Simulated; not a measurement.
# Lu2Pb4, PBE: a self-consistent calculation at fixed positions

Program: an electronic-structure code (development build), plane waves with its own PAW datasets. The cell is strained, with displaced atoms. It was generated, and needn't be a real material.

## Input

Lengths are in Å, energies in eV and positions fractional. Keys for the starting density, mixing and convergence are left out.

```yaml
crystal:
  lattice:
    - [-1.797136, 1.895849, 6.655419]
    - [3.699355, -0.024348, 0.036561]
    - [-0.048695, 7.464845, 0.019733]
  atoms:
    - { symbol: Lu, position: [0.005353, 0.010195, 0.97534] }
    - { symbol: Lu, position: [0.991088, 0.999061, 0.495625] }
    - { symbol: Pb, position: [0.608033, 0.280757, 0.858205] }
    - { symbol: Pb, position: [0.678857, 0.352753, 0.345213] }
    - { symbol: Pb, position: [0.337223, 0.692807, 0.667486] }
    - { symbol: Pb, position: [0.339248, 0.60526, 0.155515] }
kpoints:
  mp_grid: { grid: [3, 5, 3], shift: [0.0, 0.5, 0.5] }
magnetization:
  spin_polarized: false
scf:
  occupations: { method: fermi_dirac }
  lower_state_search: "off"
hamiltonian:
  pseudopotentials: { kind: paw }
  xc: pbe
basis:
  ecutwfc: 420
```

## Result

- Free energy: -77090.4846 eV per cell, -12848.4141 eV per atom (its zero depends on the PAW datasets)
- Energy extrapolated to zero smearing: -77090.3961 eV per cell
- Valence electrons: 106
- k-points at the start of the run: 23
- Spin: not polarised

Electrons near each atom are the smooth valence density's integral over a sphere (radii in Å: Lu 1.40, Pb 1.40). The spheres may overlap, only waves up to 11 Å⁻¹ are summed, and the values aren't ionic charges.

| Atom | Electrons |
|---|---|
| Lu 1 | 22.71 |
| Lu 2 | 22.71 |
| Pb 3 | 12.04 |
| Pb 4 | 12.01 |
| Pb 5 | 12.04 |
| Pb 6 | 12.04 |

Long-wave Fourier components of the smooth valence density, as its integral over the cell times exp(-iG·r), in electrons:

| h k l | d, Å | Re | Im |
|---|---|---|---|
| 0 0 1 | 7.178 | 1.31 | 2.79 |
| 1 0 0 | 6.668 | 18.0 | -1.56 |
| 1 0 1 | 5.732 | 0.09 | -4.06 |
| 1 0 -1 | 4.329 | -6.21 | -3.45 |
| 1 0 2 | 3.599 | 17.3 | 7.83 |
| 0 0 2 | 3.589 | 23.6 | 7.83 |
| 0 1 0 | 3.582 | 20.3 | -3.11 |
| 1 -1 0 | 3.546 | 22.8 | 1.61 |
| 2 0 1 | 3.401 | 4.84 | 3.48 |
| 2 0 0 | 3.334 | 25.3 | 1.07 |
| 1 -1 1 | 3.300 | 2.29 | -0.73 |
| 0 1 1 | 3.280 | -2.10 | 4.36 |
| 0 1 -1 | 3.135 | 0.77 | -11.1 |
| 1 -1 -1 | 3.071 | 0.77 | 1.63 |

This state isn't known to be the ground state.
